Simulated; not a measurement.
# Pt2TbGe2, PBE: a self-consistent calculation at fixed positions

Program: an electronic-structure code (development build), plane waves with its own PAW datasets. The cell is a known structure type with other elements put in, then strained and with its atoms displaced. It was generated, and needn't be a real material.

## Input

Lengths are in Å, energies in eV and positions fractional. Keys for the starting density, mixing and convergence are left out.

```yaml
crystal:
  lattice:
    - [0.036881, 4.160998, -0.062361]
    - [4.126975, 0.036881, 0.013478]
    - [2.066405, 2.170758, -4.732328]
  atoms:
    - { symbol: Pt, position: [0.720004, 0.206624, 0.542789] }
    - { symbol: Pt, position: [0.209402, 0.732696, 0.51473] }
    - { symbol: Tb, position: [0.019856, 0.020059, 0.968973] }
    - { symbol: Ge, position: [0.361245, 0.35186, 0.246884] }
    - { symbol: Ge, position: [0.621238, 0.643383, 0.742084] }
kpoints:
  mp_grid: { grid: [5, 5, 4], shift: [0.0, 0.5, 0.5] }
magnetization:
  spin_polarized: false
scf:
  occupations: { method: fermi_dirac }
  lower_state_search: "off"
hamiltonian:
  pseudopotentials: { kind: paw }
  xc: pbe
basis:
  ecutwfc: 420
```

## Result

- Free energy: -43576.2315 eV per cell, -8715.2463 eV per atom (its zero depends on the PAW datasets)
- Energy extrapolated to zero smearing: -43575.8123 eV per cell
- Valence electrons: 83
- k-points at the start of the run: 50
- Spin: not polarised

Electrons near each atom are the smooth valence density's integral over a sphere (radii in Å: Pt 1.40, Tb 1.40, Ge 1.40). The spheres may overlap, only waves up to 11 Å⁻¹ are summed, and the values aren't ionic charges.

| Atom | Electrons |
|---|---|
| Pt 1 | 17.59 |
| Pt 2 | 17.51 |
| Tb 3 | 17.06 |
| Ge 4 | 13.58 |
| Ge 5 | 14.30 |

Long-wave Fourier components of the smooth valence density, as its integral over the cell times exp(-iG·r), in electrons:

| h k l | d, Å | Re | Im |
|---|---|---|---|
| 0 0 1 | 4.706 | -13.9 | 8.15 |
| 1 0 1 | 3.848 | -5.17 | -0.57 |
| 0 1 0 | 3.789 | 2.38 | -1.52 |
| 0 1 1 | 3.769 | -3.29 | 0.10 |
| 1 0 0 | 3.762 | -0.54 | -2.34 |
| 1 1 1 | 2.956 | 9.47 | -3.64 |
| 1 -1 0 | 2.903 | 9.22 | 0.12 |
| 1 0 2 | 2.542 | 25.7 | 3.64 |
| 1 1 2 | 2.522 | 30.0 | 2.65 |
| 0 1 -1 | 2.506 | 20.4 | -4.56 |
| 1 -1 1 | 2.500 | 25.0 | -0.82 |
| 0 1 2 | 2.489 | 18.7 | 3.79 |
| 1 1 0 | 2.485 | 23.0 | 4.49 |
| 1 0 -1 | 2.469 | 22.8 | -2.46 |

This state isn't known to be the ground state.
